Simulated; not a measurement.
# Ca3InSn, PBE: a self-consistent calculation at fixed positions

Program: an electronic-structure code (development build), plane waves with its own PAW datasets. The cell is a known structure type with other elements put in, at an estimated volume. It was generated, and needn't be a real material.

## Input

Lengths are in Å, energies in eV and positions fractional. Keys for the starting density, mixing and convergence are left out.

```yaml
crystal:
  lattice:
    - [5.16368, 0.0, 0.0]
    - [0.0, 5.16368, 0.0]
    - [0.0, 0.0, 5.16368]
  atoms:
    - { symbol: Ca, position: [0.5, 0.5, 0.0] }
    - { symbol: Ca, position: [0.0, 0.5, 0.5] }
    - { symbol: Ca, position: [0.5, 0.0, 0.5] }
    - { symbol: In, position: [0.5, 0.5, 0.5] }
    - { symbol: Sn, position: [0.0, 0.0, 0.0] }
kpoints:
  mp_grid: { grid: [4, 4, 4], shift: [0.5, 0.5, 0.5] }
magnetization:
  spin_polarized: false
scf:
  occupations: { method: fermi_dirac }
  lower_state_search: "off"
hamiltonian:
  pseudopotentials: { kind: paw }
  xc: pbe
basis:
  ecutwfc: 420
```

## Result

- Free energy: -17070.0827 eV per cell, -3414.0165 eV per atom (its zero depends on the PAW datasets)
- Energy extrapolated to zero smearing: -17069.9713 eV per cell
- Valence electrons: 57
- k-points at the start of the run: 4
- Spin: not polarised

Electrons near each atom are the smooth valence density's integral over a sphere (radii in Å: Ca 1.40, In 1.40, Sn 1.40). The spheres may overlap, only waves up to 11 Å⁻¹ are summed, and the values aren't ionic charges.

| Atom | Electrons |
|---|---|
| Ca 1 | 8.68 |
| Ca 2 | 8.68 |
| Ca 3 | 8.68 |
| In 4 | 12.10 |
| Sn 5 | 12.14 |

Long-wave Fourier components of the smooth valence density, as its integral over the cell times exp(-iG·r), in electrons:

| h k l | d, Å | Re | Im |
|---|---|---|---|
| 0 0 1 | 5.164 | -7.08 | 0.00 |
| 0 1 0 | 5.164 | -7.08 | 0.00 |
| 1 0 0 | 5.164 | -7.08 | 0.00 |
| 0 1 1 | 3.651 | 11.9 | 0.00 |
| 0 1 -1 | 3.651 | 11.9 | 0.00 |
| 1 0 1 | 3.651 | 11.9 | 0.00 |
| 1 0 -1 | 3.651 | 11.9 | 0.00 |
| 1 1 0 | 3.651 | 11.9 | 0.00 |
| 1 -1 0 | 3.651 | 11.9 | 0.00 |
| 1 1 1 | 2.981 | 17.3 | 0.00 |
| 1 1 -1 | 2.981 | 17.3 | 0.00 |
| 1 -1 1 | 2.981 | 17.3 | 0.00 |
| 1 -1 -1 | 2.981 | 17.3 | 0.00 |
| 0 0 2 | 2.582 | 28.1 | 0.00 |

This state isn't known to be the ground state.
